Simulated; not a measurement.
# Sn7O16, PBE +U: a self-consistent calculation at fixed positions

Program: an electronic-structure code (development build), plane waves with its own PAW datasets. The cell is a crystal's, with a point defect. It was generated, and needn't be a real material.

## Input

Lengths are in Å, energies in eV and positions fractional. Keys for the starting density, mixing and convergence are left out.

```yaml
crystal:
  lattice:
    - [4.70709583, 4.70709583, 0.0]
    - [-4.70709583, 4.70709583, 0.0]
    - [0.0, 0.0, 6.2133665]
  atoms:
    - { symbol: Sn, position: [0.0, 0.0, 0.5] }
    - { symbol: Sn, position: [0.5, 0.5, 0.0] }
    - { symbol: Sn, position: [0.5, 0.5, 0.5] }
    - { symbol: Sn, position: [0.488663825, 0.0, 0.264459407] }
    - { symbol: Sn, position: [0.488663825, 0.0, 0.735540593] }
    - { symbol: Sn, position: [0.0, 0.5, 0.25] }
    - { symbol: Sn, position: [0.0, 0.5, 0.75] }
    - { symbol: O, position: [0.304, 0.0, 0.0] }
    - { symbol: O, position: [0.304, 0.0, 0.5] }
    - { symbol: O, position: [0.804, 0.5, 0.0] }
    - { symbol: O, position: [0.804, 0.5, 0.5] }
    - { symbol: O, position: [0.696, 0.0, 0.0], spin: 1.0 }
    - { symbol: O, position: [0.696, 0.0, 0.5] }
    - { symbol: O, position: [0.196, 0.5, 0.0] }
    - { symbol: O, position: [0.196, 0.5, 0.5] }
    - { symbol: O, position: [0.5, 0.696, 0.25] }
    - { symbol: O, position: [0.5, 0.696, 0.75] }
    - { symbol: O, position: [0.0, 0.196, 0.25] }
    - { symbol: O, position: [0.0, 0.196, 0.75] }
    - { symbol: O, position: [0.5, 0.304, 0.25] }
    - { symbol: O, position: [0.5, 0.304, 0.75] }
    - { symbol: O, position: [0.0, 0.804, 0.25] }
    - { symbol: O, position: [0.0, 0.804, 0.75] }
kpoints:
  mp_grid: { grid: [3, 3, 3], shift: [0.0, 0.0, 0.5] }
magnetization:
  spin_polarized: true
scf:
  occupations: { method: fermi_dirac }
hamiltonian:
  pseudopotentials: { kind: paw }
  xc: pbe
  hubbard:
    projectors: all-electron-ortho-atomic
    sites: [{ species: O, l: p, u_eff: 7.14 }]
basis:
  ecutwfc: 420
total_charge: -3
```

## Result

- Free energy: -51168.5598 eV per cell, -2224.7200 eV per atom (its zero depends on the PAW datasets)
- Energy extrapolated to zero smearing: -51168.5598 eV per cell
- Valence electrons: 197
- k-points at the start of the run: 8
- Spin: collinear
- Total spin moment of the cell: about 1.0 μB

Electrons near each atom are the smooth valence density's integral over a sphere (radii in Å: Sn 1.40, O 0.95). The spheres may overlap, only waves up to 11 Å⁻¹ are summed, and the values aren't ionic charges. The spin moments are the program's own, from other spheres that don't overlap.

| Atom | Electrons | Spin moment, μB |
|---|---|---|
| Sn 1 | 12.88 | 0.00 |
| Sn 2 | 12.88 | 0.00 |
| Sn 3 | 12.92 | 0.00 |
| Sn 4 | 12.97 | -0.01 |
| Sn 5 | 12.97 | -0.01 |
| Sn 6 | 12.92 | 0.00 |
| Sn 7 | 12.92 | 0.00 |
| O 8 | 5.70 | 0.27 |
| O 9 | 6.04 | 0.00 |
| O 10 | 5.94 | 0.00 |
| O 11 | 5.95 | 0.00 |
| O 12 | 5.53 | 0.74 |
| O 13 | 5.95 | 0.00 |
| O 14 | 5.94 | 0.00 |
| O 15 | 5.95 | 0.00 |
| O 16 | 5.94 | -0.01 |
| O 17 | 5.94 | -0.01 |
| O 18 | 5.81 | 0.01 |
| O 19 | 5.81 | 0.01 |
| O 20 | 5.94 | -0.01 |
| O 21 | 5.94 | -0.01 |
| O 22 | 5.81 | 0.01 |
| O 23 | 5.81 | 0.01 |

Long-wave Fourier components of the smooth valence density, as its integral over the cell times exp(-iG·r), in electrons:

| h k l | d, Å | Re | Im |
|---|---|---|---|
| 0 1 0 | 6.657 | -11.8 | 0.00 |
| 1 0 0 | 6.657 | -11.1 | -1.75 |
| 0 0 1 | 6.213 | -13.7 | 0.00 |
| 1 1 0 | 4.707 | -10.3 | -1.59 |
| 1 -1 0 | 4.707 | -10.3 | -1.59 |
| 0 1 1 | 4.542 | -12.2 | 0.00 |
| 0 1 -1 | 4.542 | -12.2 | 0.00 |
| 1 0 1 | 4.542 | -8.40 | -0.03 |
| 1 0 -1 | 4.542 | -8.40 | -0.03 |
| 1 1 1 | 3.752 | -7.55 | -0.03 |
| 1 1 -1 | 3.752 | -7.55 | -0.03 |
| 1 -1 1 | 3.752 | -7.55 | -0.03 |
| 1 -1 -1 | 3.752 | -7.55 | -0.03 |
| 0 2 0 | 3.328 | 68.5 | 0.00 |

This state isn't known to be the ground state.
